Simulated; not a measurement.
# S4Ge2, PBE: a self-consistent calculation at fixed positions

Program: an electronic-structure code (development build), plane waves with its own PAW datasets. The cell is disordered. It was generated, and needn't be a real material.

## Input

Lengths are in Å, energies in eV and positions fractional. Keys for the starting density, mixing and convergence are left out.

```yaml
crystal:
  lattice:
    - [4.512767, -0.51659, -0.335567]
    - [-0.1941, 5.397118, 0.205134]
    - [0.348606, 0.225107, 6.210104]
  atoms:
    - { symbol: S, position: [0.244482, 0.892489, 0.604675] }
    - { symbol: S, position: [0.448248, 0.2185, 0.236273] }
    - { symbol: S, position: [0.005546, 0.505589, 0.063257] }
    - { symbol: S, position: [0.962604, 0.353372, 0.500766] }
    - { symbol: Ge, position: [0.483207, 0.435248, 0.778994] }
    - { symbol: Ge, position: [0.77438, 0.969832, 0.91209] }
kpoints:
  mp_grid: { grid: [4, 4, 3], shift: [0.0, 0.0, 0.0] }
magnetization:
  spin_polarized: false
scf:
  occupations: { method: fermi_dirac, width: 0.0284 }
  lower_state_search: "off"
hamiltonian:
  pseudopotentials: { kind: paw }
  xc: pbe
basis:
  ecutwfc: 420
```

## Result

- Free energy: -12193.8868 eV per cell, -2032.3145 eV per atom (its zero depends on the PAW datasets)
- Energy extrapolated to zero smearing: -12193.8822 eV per cell
- Valence electrons: 52
- k-points at the start of the run: 26
- Spin: not polarised

Electrons near each atom are the smooth valence density's integral over a sphere (radii in Å: S 1.32, Ge 1.40). The spheres may overlap, only waves up to 11 Å⁻¹ are summed, and the values aren't ionic charges.

| Atom | Electrons |
|---|---|
| S 1 | 4.93 |
| S 2 | 4.89 |
| S 3 | 4.96 |
| S 4 | 4.90 |
| Ge 5 | 12.37 |
| Ge 6 | 12.28 |

Long-wave Fourier components of the smooth valence density, as its integral over the cell times exp(-iG·r), in electrons:

| h k l | d, Å | Re | Im |
|---|---|---|---|
| 0 0 1 | 6.207 | 8.96 | 15.0 |
| 0 1 0 | 5.329 | -2.12 | -7.55 |
| 1 0 0 | 4.502 | -5.26 | 5.43 |
| 0 1 1 | 4.190 | 1.92 | 0.16 |
| 0 1 -1 | 3.911 | 5.52 | 3.58 |
| 1 -1 0 | 3.726 | 5.85 | 2.77 |
| 1 0 -1 | 3.664 | 2.34 | 17.7 |
| 1 0 1 | 3.625 | -4.46 | 2.81 |
| 1 -1 -1 | 3.280 | 8.96 | -3.62 |
| 1 1 0 | 3.209 | 4.78 | 12.6 |
| 1 -1 1 | 3.116 | 2.03 | 17.5 |
| 0 0 2 | 3.104 | -2.13 | 7.13 |
| 1 1 1 | 2.891 | -7.52 | 23.5 |
| 1 1 -1 | 2.812 | 4.88 | 1.78 |

This state isn't known to be the ground state.
